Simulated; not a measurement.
# La2Ni2Al2P2, r2SCAN: a self-consistent calculation at fixed positions

Program: an electronic-structure code (development build), plane waves with its own PAW datasets. The cell is a known structure type with other elements put in, at an estimated volume. It was generated, and needn't be a real material.

## Input

Lengths are in Å, energies in eV and positions fractional. Keys for the starting density, mixing and convergence are left out.

```yaml
crystal:
  lattice:
    - [4.232048, 0.0, 0.0]
    - [0.0, 4.232048, 0.0]
    - [0.0, 0.0, 8.472254]
  atoms:
    - { symbol: La, position: [0.25, 0.25, 0.1531] }
    - { symbol: La, position: [0.75, 0.75, 0.8469] }
    - { symbol: Ni, position: [0.75, 0.25, 0.5] }
    - { symbol: Ni, position: [0.25, 0.75, 0.5] }
    - { symbol: Al, position: [0.75, 0.25, 0.0] }
    - { symbol: Al, position: [0.25, 0.75, 0.0] }
    - { symbol: P, position: [0.25, 0.25, 0.626] }
    - { symbol: P, position: [0.75, 0.75, 0.374] }
kpoints:
  mp_grid: { grid: [4, 4, 2], shift: [0.5, 0.5, 0.0] }
magnetization:
  spin_polarized: false
scf:
  occupations: { method: fermi_dirac }
  lower_state_search: "off"
hamiltonian:
  pseudopotentials: { kind: paw }
  xc: r2scan
basis:
  ecutwfc: 500
```

## Result

- Free energy: -26813.9996 eV per cell, -3351.7499 eV per atom (its zero depends on the PAW datasets)
- Energy extrapolated to zero smearing: -26813.9231 eV per cell
- Valence electrons: 74
- k-points at the start of the run: 6
- Spin: not polarised

Electrons near each atom are the smooth valence density's integral over a sphere (radii in Å: La 1.40, Ni 1.38, Al 1.40, P 1.39). The spheres may overlap, only waves up to 11 Å⁻¹ are summed, and the values aren't ionic charges.

| Atom | Electrons |
|---|---|
| La 1 | 8.76 |
| La 2 | 8.76 |
| Ni 3 | 17.67 |
| Ni 4 | 17.67 |
| Al 5 | 2.93 |
| Al 6 | 2.93 |
| P 7 | 4.48 |
| P 8 | 4.48 |

Long-wave Fourier components of the smooth valence density, as its integral over the cell times exp(-iG·r), in electrons:

| h k l | d, Å | Re | Im |
|---|---|---|---|
| 0 0 1 | 8.472 | -24.8 | 0.00 |
| 0 0 2 | 4.236 | 29.5 | 0.00 |
| 0 1 1 | 3.786 | -5.43 | 0.00 |
| 0 1 -1 | 3.786 | 5.43 | 0.00 |
| 1 0 1 | 3.786 | -5.43 | 0.00 |
| 1 0 -1 | 3.786 | 5.43 | 0.00 |
| 0 1 2 | 2.994 | -10.9 | 0.00 |
| 0 1 -2 | 2.994 | 10.9 | 0.00 |
| 1 0 2 | 2.994 | -10.9 | 0.00 |
| 1 0 -2 | 2.994 | 10.9 | 0.00 |
| 1 1 0 | 2.993 | 16.8 | 0.00 |
| 1 -1 0 | 2.993 | -16.8 | 0.00 |
| 0 0 3 | 2.824 | -30.2 | 0.00 |
| 1 1 1 | 2.822 | -27.7 | 0.00 |

This state isn't known to be the ground state.
